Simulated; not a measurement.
# S2F8O4B2, PBE: a self-consistent calculation at fixed positions

Program: an electronic-structure code (development build), plane waves with its own PAW datasets. The cell is a known structure type with other elements put in, then strained and with its atoms displaced. It was generated, and needn't be a real material.

## Input

Lengths are in Å, energies in eV and positions fractional. Keys for the starting density, mixing and convergence are left out.

```yaml
crystal:
  lattice:
    - [2.663054, 4.218706, -0.219411]
    - [2.795656, -4.303396, 0.166126]
    - [1.406604, 0.401242, -8.739289]
  atoms:
    - { symbol: S, position: [0.930164, 0.081074, 0.748319] }
    - { symbol: S, position: [0.069368, 0.921538, 0.24784] }
    - { symbol: F, position: [0.317762, 0.210153, 0.938483] }
    - { symbol: F, position: [0.206044, 0.316967, 0.436593] }
    - { symbol: O, position: [0.726294, 0.123784, 0.676247] }
    - { symbol: O, position: [0.122846, 0.725289, 0.178115] }
    - { symbol: F, position: [0.571277, 0.692915, 0.944737] }
    - { symbol: F, position: [0.699111, 0.580612, 0.440672] }
    - { symbol: F, position: [0.524674, 0.37496, 0.129979] }
    - { symbol: F, position: [0.378185, 0.520329, 0.631102] }
    - { symbol: F, position: [0.805646, 0.40267, 0.933574] }
    - { symbol: F, position: [0.405428, 0.804668, 0.431905] }
    - { symbol: B, position: [0.553658, 0.419631, 0.984161] }
    - { symbol: B, position: [0.427669, 0.559436, 0.48238] }
    - { symbol: O, position: [0.039141, 0.884834, 0.70019] }
    - { symbol: O, position: [0.889427, 0.035174, 0.197576] }
kpoints:
  mp_grid: { grid: [4, 4, 2], shift: [0.0, 0.0, 0.5] }
magnetization:
  spin_polarized: false
scf:
  occupations: { method: fermi_dirac }
  lower_state_search: "off"
hamiltonian:
  pseudopotentials: { kind: paw }
  xc: pbe
basis:
  ecutwfc: 420
```

## Result

- Free energy: -10846.3468 eV per cell, -677.8967 eV per atom (its zero depends on the PAW datasets)
- Energy extrapolated to zero smearing: -10846.2160 eV per cell
- Valence electrons: 98
- k-points at the start of the run: 16
- Spin: not polarised

Electrons near each atom are the smooth valence density's integral over a sphere (radii in Å: S 1.32, F 0.96, O 0.95, B 1.15). The spheres may overlap, only waves up to 11 Å⁻¹ are summed, and the values aren't ionic charges.

| Atom | Electrons |
|---|---|
| S 1 | 8.37 |
| S 2 | 8.87 |
| F 3 | 6.86 |
| F 4 | 6.82 |
| O 5 | 5.92 |
| O 6 | 6.09 |
| F 7 | 6.81 |
| F 8 | 6.89 |
| F 9 | 6.92 |
| F 10 | 6.90 |
| F 11 | 6.90 |
| F 12 | 6.83 |
| B 13 | 7.59 |
| B 14 | 7.35 |
| O 15 | 5.92 |
| O 16 | 5.91 |

Long-wave Fourier components of the smooth valence density, as its integral over the cell times exp(-iG·r), in electrons:

| h k l | d, Å | Re | Im |
|---|---|---|---|
| 0 0 1 | 8.697 | 0.22 | -0.29 |
| 0 1 0 | 4.640 | -7.23 | -0.73 |
| 1 0 0 | 4.451 | -6.90 | -0.74 |
| 0 0 2 | 4.348 | 7.25 | 0.17 |
| 1 0 1 | 4.309 | -5.82 | 6.67 |
| 0 1 1 | 4.268 | 6.19 | -7.33 |
| 1 -1 0 | 4.245 | 20.2 | 0.03 |
| 1 -1 1 | 3.964 | -6.82 | -15.1 |
| 0 1 -1 | 3.939 | -6.06 | -9.95 |
| 1 0 -1 | 3.687 | 4.69 | 9.38 |
| 1 -1 -1 | 3.681 | 6.41 | -14.2 |
| 1 0 2 | 3.458 | -22.9 | -7.37 |
| 0 1 2 | 3.337 | -22.4 | -7.83 |
| 1 -1 2 | 3.191 | 4.22 | 1.02 |

This state isn't known to be the ground state.
